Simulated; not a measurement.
# Li4C4N4, PBE: a self-consistent calculation at fixed positions

Program: an electronic-structure code (development build), plane waves with its own PAW datasets. The cell is disordered. It was generated, and needn't be a real material.

## Input

Lengths are in Å, energies in eV and positions fractional. Keys for the starting density, mixing and convergence are left out.

```yaml
crystal:
  lattice:
    - [5.30928, 0.447572, -0.650892]
    - [0.432337, 6.605668, 0.126092]
    - [0.38083, -0.572802, 6.163359]
  atoms:
    - { symbol: Li, position: [0.555757, 0.529194, 0.930543] }
    - { symbol: Li, position: [0.017782, 0.245515, 0.31908] }
    - { symbol: Li, position: [0.746242, 0.810856, 0.316181] }
    - { symbol: Li, position: [0.257346, 0.981681, 0.927055] }
    - { symbol: C, position: [0.406912, 0.246649, 0.629002] }
    - { symbol: C, position: [0.800635, 0.046835, 0.695706] }
    - { symbol: C, position: [0.231907, 0.701396, 0.226196] }
    - { symbol: C, position: [0.07147, 0.451616, 0.960031] }
    - { symbol: "N", position: [0.528377, 0.487254, 0.418926] }
    - { symbol: "N", position: [0.536071, 0.190822, 0.21284] }
    - { symbol: "N", position: [0.884177, 0.540721, 0.626159] }
    - { symbol: "N", position: [0.311156, 0.930214, 0.503999] }
kpoints:
  mp_grid: { grid: [4, 3, 3], shift: [0.5, 0.0, 0.0] }
magnetization:
  spin_polarized: false
scf:
  occupations: { method: fermi_dirac }
  lower_state_search: "off"
hamiltonian:
  pseudopotentials: { kind: paw }
  xc: pbe
basis:
  ecutwfc: 420
```

## Result

- Free energy: -3323.5028 eV per cell, -276.9586 eV per atom (its zero depends on the PAW datasets)
- Energy extrapolated to zero smearing: -3323.3450 eV per cell
- Valence electrons: 48
- k-points at the start of the run: 18
- Spin: not polarised

Electrons near each atom are the smooth valence density's integral over a sphere (radii in Å: Li 1.40, C 1.06, N 1.02). The spheres may overlap, only waves up to 11 Å⁻¹ are summed, and the values aren't ionic charges.

| Atom | Electrons |
|---|---|
| Li 1 | 2.30 |
| Li 2 | 2.29 |
| Li 3 | 2.30 |
| Li 4 | 2.27 |
| C 5 | 2.92 |
| C 6 | 2.91 |
| C 7 | 2.99 |
| C 8 | 2.95 |
| N 9 | 4.13 |
| N 10 | 4.19 |
| N 11 | 4.15 |
| N 12 | 4.18 |

Long-wave Fourier components of the smooth valence density, as its integral over the cell times exp(-iG·r), in electrons:

| h k l | d, Å | Re | Im |
|---|---|---|---|
| 0 1 0 | 6.539 | -3.19 | -3.26 |
| 0 0 1 | 6.176 | -8.08 | -2.43 |
| 1 0 0 | 5.302 | -5.28 | -2.28 |
| 0 1 -1 | 4.631 | -2.37 | -0.61 |
| 1 1 0 | 4.436 | -0.39 | -0.24 |
| 0 1 1 | 4.361 | -0.47 | -0.75 |
| 1 0 -1 | 4.144 | 5.36 | -6.65 |
| 1 0 1 | 3.912 | 0.75 | 2.60 |
| 1 -1 0 | 3.860 | -2.99 | -6.78 |
| 1 1 -1 | 3.767 | -2.67 | 6.33 |
| 1 1 1 | 3.459 | 2.01 | -1.14 |
| 1 -1 -1 | 3.283 | -3.28 | 2.98 |
| 0 2 0 | 3.269 | 6.00 | -1.34 |
| 1 -1 1 | 3.263 | -0.31 | 4.30 |

This state isn't known to be the ground state.
